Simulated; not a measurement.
# As6Al4K6, r2SCAN: a self-consistent calculation at fixed positions

Program: an electronic-structure code (development build), plane waves with its own PAW datasets. The cell is a slab in vacuum. It was generated, and needn't be a real material.

## Input

Lengths are in Å, energies in eV and positions fractional. Keys for the starting density, mixing and convergence are left out.

```yaml
crystal:
  lattice:
    - [10.88447, 0.0, 0.0]
    - [-2.688004, -7.396764, 0.0]
    - [0.0, 0.0, 22.23210249]
  atoms:
    - { symbol: As, position: [0.540683, 0.176256, 0.46760362] }
    - { symbol: As, position: [0.459576, 0.781352, 0.61766999] }
    - { symbol: As, position: [0.172909, 0.740055, 0.47352542] }
    - { symbol: As, position: [0.832226, 0.22321, 0.60104246] }
    - { symbol: As, position: [0.72894, 0.834299, 0.4626165] }
    - { symbol: As, position: [0.285097, 0.156773, 0.59567902] }
    - { symbol: Al, position: [0.62398, 0.032047, 0.38864925] }
    - { symbol: Al, position: [0.353916, 0.9368, 0.52610396] }
    - { symbol: Al, position: [0.34337, 0.951905, 0.38233001] }
    - { symbol: Al, position: [0.64624, 0.963357, 0.5387335] }
    - { symbol: K, position: [0.412595, 0.516375, 0.45850147] }
    - { symbol: K, position: [0.608946, 0.4599, 0.59063501] }
    - { symbol: K, position: [0.908028, 0.510236, 0.46271159] }
    - { symbol: K, position: [0.116582, 0.467109, 0.61259021] }
    - { symbol: K, position: [0.071487, 0.092017, 0.45454575] }
    - { symbol: K, position: [0.902576, 0.82129, 0.58974585] }
kpoints:
  mp_grid: { grid: [2, 3, 1], shift: [0.5, 0.0, 0.0] }
magnetization:
  spin_polarized: false
scf:
  occupations: { method: fermi_dirac, width: 0.0406 }
  lower_state_search: "off"
hamiltonian:
  pseudopotentials: { kind: paw }
  xc: r2scan
efield:
  axis: 3
  dipole_correction: true
basis:
  ecutwfc: 500
```

## Result

- Free energy: -40604.2460 eV per cell, -2537.7654 eV per atom (its zero depends on the PAW datasets)
- Energy extrapolated to zero smearing: -40604.2019 eV per cell
- Valence electrons: 156
- k-points at the start of the run: 3
- Spin: not polarised

Electrons near each atom are the smooth valence density's integral over a sphere (radii in Å: As 1.40, Al 1.40, K 1.40). The spheres may overlap, only waves up to 11 Å⁻¹ are summed, and the values aren't ionic charges.

| Atom | Electrons |
|---|---|
| As 1 | 14.10 |
| As 2 | 13.76 |
| As 3 | 14.09 |
| As 4 | 13.83 |
| As 5 | 14.07 |
| As 6 | 13.76 |
| Al 7 | 1.79 |
| Al 8 | 2.01 |
| Al 9 | 1.64 |
| Al 10 | 1.98 |
| K 11 | 7.80 |
| K 12 | 7.81 |
| K 13 | 7.85 |
| K 14 | 7.82 |
| K 15 | 7.81 |
| K 16 | 7.80 |

Long-wave Fourier components of the smooth valence density, as its integral over the cell times exp(-iG·r), in electrons:

| h k l | d, Å | Re | Im |
|---|---|---|---|
| 0 0 1 | 22.232 | -136 | 24.2 |
| 0 0 2 | 11.116 | 87.0 | -32.9 |
| 1 0 0 | 10.230 | -11.9 | 0.77 |
| 1 0 1 | 9.293 | 11.2 | -2.56 |
| 1 0 -1 | 9.293 | 7.78 | -0.41 |
| 1 0 2 | 7.527 | -6.21 | 4.18 |
| 1 0 -2 | 7.527 | -1.39 | 1.65 |
| 0 0 3 | 7.411 | -30.2 | 19.0 |
| 0 1 0 | 7.397 | 13.3 | 3.90 |
| 1 -1 0 | 7.292 | -10.3 | 1.77 |
| 0 1 1 | 7.019 | -5.76 | -6.70 |
| 0 1 -1 | 7.019 | -17.5 | -2.15 |
| 1 -1 1 | 6.929 | 0.12 | 0.37 |
| 1 -1 -1 | 6.929 | 16.0 | 2.47 |

This state isn't known to be the ground state.
